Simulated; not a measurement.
# Bi2Se2Te, PBEsol: a self-consistent calculation at fixed positions

Program: an electronic-structure code (development build), plane waves with its own PAW datasets. The cell is a slab in vacuum. It was generated, and needn't be a real material.

## Input

Lengths are in Å, energies in eV and positions fractional. Keys for the starting density, mixing and convergence are left out.

```yaml
crystal:
  lattice:
    - [10.331302, 0.0, 0.0]
    - [-0.854185, 4.366663, 0.0]
    - [0.0, 0.0, 10.393081]
  atoms:
    - { symbol: Bi, position: [0.2122, 0.112122, 0.165018] }
    - { symbol: Bi, position: [0.82203, 0.424728, 0.100565] }
    - { symbol: Se, position: [0.664548, 0.820629, 0.216793] }
    - { symbol: Se, position: [0.367828, 0.736065, 0.039596] }
    - { symbol: Te, position: [0.029287, 0.513027, 0.296876] }
kpoints:
  mp_grid: { grid: [2, 4, 1], shift: [0.5, 0.5, 0.0] }
magnetization:
  spin_polarized: false
scf:
  occupations: { method: fermi_dirac, width: 0.0198 }
  lower_state_search: "off"
hamiltonian:
  pseudopotentials: { kind: paw }
  xc: pbesol
basis:
  ecutwfc: 420
```

## Result

- Free energy: -42231.8951 eV per cell, -8446.3790 eV per atom (its zero depends on the PAW datasets)
- Energy extrapolated to zero smearing: -42231.8951 eV per cell
- Valence electrons: 78
- k-points at the start of the run: 4
- Spin: not polarised

Electrons near each atom are the smooth valence density's integral over a sphere (radii in Å: Bi 1.40, Se 1.40, Te 1.40). The spheres may overlap, only waves up to 11 Å⁻¹ are summed, and the values aren't ionic charges.

| Atom | Electrons |
|---|---|
| Bi 1 | 12.60 |
| Bi 2 | 12.62 |
| Se 3 | 14.68 |
| Se 4 | 14.69 |
| Te 5 | 14.03 |

Long-wave Fourier components of the smooth valence density, as its integral over the cell times exp(-iG·r), in electrons:

| h k l | d, Å | Re | Im |
|---|---|---|---|
| 0 0 1 | 10.393 | 32.1 | -53.7 |
| 1 0 0 | 10.139 | 5.91 | -1.98 |
| 1 0 1 | 7.258 | -6.02 | -14.1 |
| 1 0 -1 | 7.258 | -12.7 | 5.37 |
| 0 0 2 | 5.197 | -13.5 | -26.4 |
| 2 0 0 | 5.070 | -13.0 | 0.75 |
| 1 0 2 | 4.625 | -10.6 | -2.10 |
| 1 0 -2 | 4.625 | -13.0 | -16.2 |
| 2 0 1 | 4.556 | -27.8 | 23.8 |
| 2 0 -1 | 4.556 | -4.57 | 8.25 |
| 0 1 0 | 4.367 | -8.91 | 14.3 |
| 1 -1 0 | 4.323 | -13.5 | 9.19 |
| 0 1 1 | 4.026 | 7.00 | 12.0 |
| 0 1 -1 | 4.026 | -6.93 | 2.67 |

This state isn't known to be the ground state.
